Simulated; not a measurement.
# Eu2O2I2, r2SCAN0: a self-consistent calculation at fixed positions

Program: an electronic-structure code (development build), plane waves with its own PAW datasets. The cell is a known structure type with other elements put in, at an estimated volume. It was generated, and needn't be a real material.

## Input

Lengths are in Å, energies in eV and positions fractional. Keys for the starting density, mixing and convergence are left out.

```yaml
crystal:
  lattice:
    - [4.140657, 0.0, 0.0]
    - [0.0, 4.140657, 0.0]
    - [0.0, 0.0, 9.284556]
  atoms:
    - { symbol: Eu, position: [0.0, 0.5, 0.131] }
    - { symbol: Eu, position: [0.5, 0.0, 0.869] }
    - { symbol: O, position: [0.0, 0.0, 0.0] }
    - { symbol: O, position: [0.5, 0.5, 0.0] }
    - { symbol: I, position: [0.0, 0.5, 0.672] }
    - { symbol: I, position: [0.5, 0.0, 0.328] }
kpoints:
  mp_grid: { grid: [3, 3, 1], shift: [0, 0, 0] }
magnetization:
  spin_polarized: false
scf:
  occupations: { method: fermi_dirac }
hamiltonian:
  pseudopotentials: { kind: paw }
  xc: r2scan0
basis:
  ecutwfc: 500
```

## Result

The hybrid ran on the mesh above. Its free energy and density were then corrected to a 4×4×2 mesh, by adding the change that an r2SCAN run showed between the two meshes.

- Free energy: -33744.2742 eV per cell, -5624.0457 eV per atom (its zero depends on the PAW datasets)
- Valence electrons: 80
- Spin: not polarised

Electrons near each atom are the smooth valence density's integral over a sphere (radii in Å: Eu 1.40, O 0.95, I 1.40). The spheres may overlap, only waves up to 11 Å⁻¹ are summed, and the values aren't ionic charges.

| Atom | Electrons |
|---|---|
| Eu 1 | 14.46 |
| Eu 2 | 14.46 |
| O 3 | 5.71 |
| O 4 | 5.71 |
| I 5 | 15.14 |
| I 6 | 15.14 |

Long-wave Fourier components of the smooth valence density, as its integral over the cell times exp(-iG·r), in electrons:

| h k l | d, Å | Re | Im |
|---|---|---|---|
| 0 0 1 | 9.285 | 18.0 | 0.00 |
| 0 0 2 | 4.642 | -5.70 | 0.00 |
| 0 1 1 | 3.782 | 0.00 | -4.85 |
| 0 1 -1 | 3.782 | 0.00 | 4.86 |
| 1 0 1 | 3.782 | 0.00 | 4.85 |
| 1 0 -1 | 3.782 | 0.00 | -4.85 |
| 0 0 3 | 3.095 | 14.7 | 0.00 |
| 0 1 2 | 3.090 | 0.00 | 36.6 |
| 0 1 -2 | 3.090 | 0.00 | -36.6 |
| 1 0 2 | 3.090 | -0.01 | -36.6 |
| 1 0 -2 | 3.090 | 0.01 | 36.6 |
| 1 1 0 | 2.928 | -29.2 | 0.00 |
| 1 -1 0 | 2.928 | -29.2 | 0.00 |
| 1 1 1 | 2.792 | 5.59 | 0.01 |

This state isn't known to be the ground state.
